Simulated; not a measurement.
# SnMn3NF, r2SCAN +U: a self-consistent calculation at fixed positions

Program: an electronic-structure code (development build), plane waves with its own PAW datasets. The cell is a crystal's, with a point defect. It was generated, and needn't be a real material.

## Input

Lengths are in Å, energies in eV and positions fractional. Keys for the starting density, mixing and convergence are left out.

```yaml
crystal:
  lattice:
    - [4.22135, 0.083421, 0.011343]
    - [0.083421, 4.272093, -0.096098]
    - [0.011343, -0.096098, 4.367412]
  atoms:
    - { symbol: Sn, position: [0.974185, 0.968022, 0.010361] }
    - { symbol: Mn, position: [0.019631, 0.536257, 0.464382], spin: 4.5 }
    - { symbol: Mn, position: [0.565044, 0.998237, 0.525462], spin: 4.5 }
    - { symbol: Mn, position: [0.481972, 0.463325, 0.957421], spin: 4.5 }
    - { symbol: "N", position: [0.524616, 0.479709, 0.5282] }
    - { symbol: F, position: [0.984702, 0.046796, 0.509338] }
kpoints:
  mp_grid: { grid: [4, 4, 4], shift: [0.0, 0.0, 0.0] }
magnetization:
  spin_polarized: true
scf:
  occupations: { method: cold, width: 0.0196 }
hamiltonian:
  pseudopotentials: { kind: paw }
  xc: r2scan
  hubbard:
    projectors: all-electron-ortho-atomic
    sites:
      - { species: Mn, l: d, u_eff: 5.92 }
      - { species: F, l: p, u_eff: 0.0 }
    v: [{ species: [Mn, F], l: [d, p], v: 1.25, r_cut: 2.152 }]
basis:
  ecutwfc: 500
```

## Result

- Free energy: -18938.8387 eV per cell, -3156.4731 eV per atom (its zero depends on the PAW datasets)
- Energy extrapolated to zero smearing: -18938.8386 eV per cell
- Valence electrons: 71
- k-points at the start of the run: 36
- Spin: collinear
- Total spin moment of the cell: about 4.8 μB

Electrons near each atom are the smooth valence density's integral over a sphere (radii in Å: Sn 1.40, Mn 1.40, N 1.02, F 0.96). The spheres may overlap, only waves up to 11 Å⁻¹ are summed, and the values aren't ionic charges. The spin moments are the program's own, from other spheres that don't overlap.

| Atom | Electrons | Spin moment, μB |
|---|---|---|
| Sn 1 | 12.61 | 0.00 |
| Mn 2 | 14.32 | 4.13 |
| Mn 3 | 14.80 | 3.70 |
| Mn 4 | 14.36 | -3.76 |
| N 5 | 5.05 | -0.01 |
| F 6 | 6.95 | 0.13 |

Long-wave Fourier components of the smooth valence density, as its integral over the cell times exp(-iG·r), in electrons:

| h k l | d, Å | Re | Im |
|---|---|---|---|
| 0 0 1 | 4.364 | -11.8 | 2.89 |
| 0 1 0 | 4.266 | 0.26 | -0.14 |
| 1 0 0 | 4.219 | 0.89 | 4.88 |
| 0 1 -1 | 3.121 | -5.10 | -1.44 |
| 1 1 0 | 3.061 | 6.98 | 13.0 |
| 1 0 1 | 3.043 | -4.96 | -11.1 |
| 1 0 -1 | 3.023 | -3.60 | 3.67 |
| 0 1 1 | 2.985 | -2.29 | -0.63 |
| 1 -1 0 | 2.942 | 6.79 | 2.68 |
| 1 1 -1 | 2.539 | 24.4 | -3.43 |
| 1 -1 1 | 2.481 | 24.7 | -1.67 |
| 1 1 1 | 2.474 | 23.1 | 3.06 |
| 1 -1 -1 | 2.401 | 25.1 | -8.26 |
| 0 0 2 | 2.182 | 34.9 | 2.98 |

This state isn't known to be the ground state.
